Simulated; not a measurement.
# Ba2Zn2S2O2, r2SCAN: a self-consistent calculation at fixed positions

Program: an electronic-structure code (development build), plane waves with its own PAW datasets. The cell is disordered. It was generated, and needn't be a real material.

## Input

Lengths are in Å, energies in eV and positions fractional. Keys for the starting density, mixing and convergence are left out.

```yaml
crystal:
  lattice:
    - [5.675156, 1.192346, -0.566761]
    - [-0.300902, 4.977453, 0.789727]
    - [0.149171, -0.727425, 5.8604]
  atoms:
    - { symbol: Ba, position: [0.389132, 0.118842, 0.759826] }
    - { symbol: Ba, position: [0.824308, 0.435495, 0.453432] }
    - { symbol: Zn, position: [0.448804, 0.917065, 0.270481] }
    - { symbol: Zn, position: [0.273956, 0.437474, 0.195134] }
    - { symbol: S, position: [0.904474, 0.208531, 0.955796] }
    - { symbol: S, position: [0.814724, 0.698478, 0.971007] }
    - { symbol: O, position: [0.128012, 0.68366, 0.758693] }
    - { symbol: O, position: [0.135191, 0.844505, 0.050174] }
kpoints:
  mp_grid: { grid: [3, 4, 3], shift: [0.0, 0.5, 0.5] }
magnetization:
  spin_polarized: false
scf:
  occupations: { method: fermi_dirac }
  lower_state_search: "off"
hamiltonian:
  pseudopotentials: { kind: paw }
  xc: r2scan
basis:
  ecutwfc: 500
```

## Result

- Free energy: -21526.8469 eV per cell, -2690.8559 eV per atom (its zero depends on the PAW datasets)
- Energy extrapolated to zero smearing: -21526.7684 eV per cell
- Valence electrons: 68
- k-points at the start of the run: 18
- Spin: not polarised

Electrons near each atom are the smooth valence density's integral over a sphere (radii in Å: Ba 1.40, Zn 1.40, S 1.32, O 0.95). The spheres may overlap, only waves up to 11 Å⁻¹ are summed, and the values aren't ionic charges.

| Atom | Electrons |
|---|---|
| Ba 1 | 7.41 |
| Ba 2 | 7.40 |
| Zn 3 | 11.17 |
| Zn 4 | 11.10 |
| S 5 | 5.26 |
| S 6 | 5.20 |
| O 7 | 5.45 |
| O 8 | 5.52 |

Long-wave Fourier components of the smooth valence density, as the integral over the cell of the density times exp(-iG·r), in electrons:

| h k l | d, Å | Re | Im |
|---|---|---|---|
| 0 0 1 | 5.873 | 10.8 | -9.54 |
| 1 0 0 | 5.748 | -0.65 | -13.3 |
| 0 1 0 | 5.002 | -1.23 | 3.75 |
| 1 0 -1 | 4.335 | 12.1 | -15.5 |
| 1 1 0 | 4.048 | -8.27 | 0.35 |
| 1 0 1 | 3.913 | 0.02 | 3.88 |
| 0 1 1 | 3.896 | 3.96 | 6.02 |
| 0 1 -1 | 3.725 | 1.86 | 1.78 |
| 1 -1 0 | 3.548 | -12.7 | -2.94 |
| 1 1 -1 | 3.389 | 7.40 | 2.35 |
| 1 1 1 | 3.279 | 0.33 | 10.9 |
| 1 -1 -1 | 3.174 | -6.17 | 0.32 |
| 0 0 2 | 2.937 | -11.9 | -0.88 |
| 1 -1 1 | 2.916 | 15.2 | 1.18 |

This state isn't known to be the ground state.
